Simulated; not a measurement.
# ZrRb, PBE: a self-consistent calculation at fixed positions

Program: an electronic-structure code (development build), plane waves with its own PAW datasets. The system is an isolated atom, molecule or cluster in a periodic box.

## Input

Lengths are in Å, energies in eV and positions fractional. Keys for the starting density, mixing and convergence are left out.

```yaml
crystal:
  lattice:
    - [13.246625, 0.0, 0.0]
    - [0.0, 13.246625, 0.0]
    - [0.0, 0.0, 13.246625]
  atoms:
    - { symbol: Zr, position: [0.5, 0.5, 0.370819363], spin: 1.0 }
    - { symbol: Rb, position: [0.5, 0.5, 0.629180637] }
kpoints:
  mp_grid: { grid: [1, 1, 1], shift: [0.0, 0.0, 0.0] }
magnetization:
  spin_polarized: true
scf:
  occupations: { method: gaussian, width: 0.0665 }
hamiltonian:
  pseudopotentials: { kind: paw }
  xc: pbe
basis:
  ecutwfc: 420
```

## Result

- Free energy: -7445.0715 eV per cell, -3722.5358 eV per atom (its zero depends on the PAW datasets)
- Energy extrapolated to zero smearing: -7445.0715 eV per cell
- Valence electrons: 21
- k-points at the start of the run: 1
- Spin: collinear
- Total spin moment of the cell: about 3.0 μB

Electrons near each atom are the smooth valence density's integral over a sphere (radii in Å: Zr 1.40, Rb 1.40). The spheres may overlap, only waves up to 11 Å⁻¹ are summed, and the values aren't ionic charges. The spin moments are the program's own, from other spheres that don't overlap.

| Atom | Electrons | Spin moment, μB |
|---|---|---|
| Zr 1 | 9.94 | 2.06 |
| Rb 2 | 7.44 | 0.02 |

Long-wave Fourier components of the smooth valence density, as its integral over the cell times exp(-iG·r), in electrons:

| h k l | d, Å | Re | Im |
|---|---|---|---|
| 0 0 1 | 13.247 | -13.9 | -2.53 |
| 0 1 0 | 13.247 | -20.0 | 0.00 |
| 1 0 0 | 13.247 | -20.0 | 0.00 |
| 0 1 1 | 9.367 | 13.2 | 2.37 |
| 0 1 -1 | 9.367 | 13.2 | -2.37 |
| 1 0 1 | 9.367 | 13.2 | 2.37 |
| 1 0 -1 | 9.367 | 13.2 | -2.37 |
| 1 1 0 | 9.367 | 19.0 | 0.00 |
| 1 -1 0 | 9.367 | 19.0 | 0.00 |
| 1 1 1 | 7.648 | -12.6 | -2.22 |
| 1 1 -1 | 7.648 | -12.6 | 2.22 |
| 1 -1 1 | 7.648 | -12.6 | -2.22 |
| 1 -1 -1 | 7.648 | -12.6 | 2.22 |
| 0 0 2 | 6.623 | -0.48 | 2.93 |

This state isn't known to be the ground state.
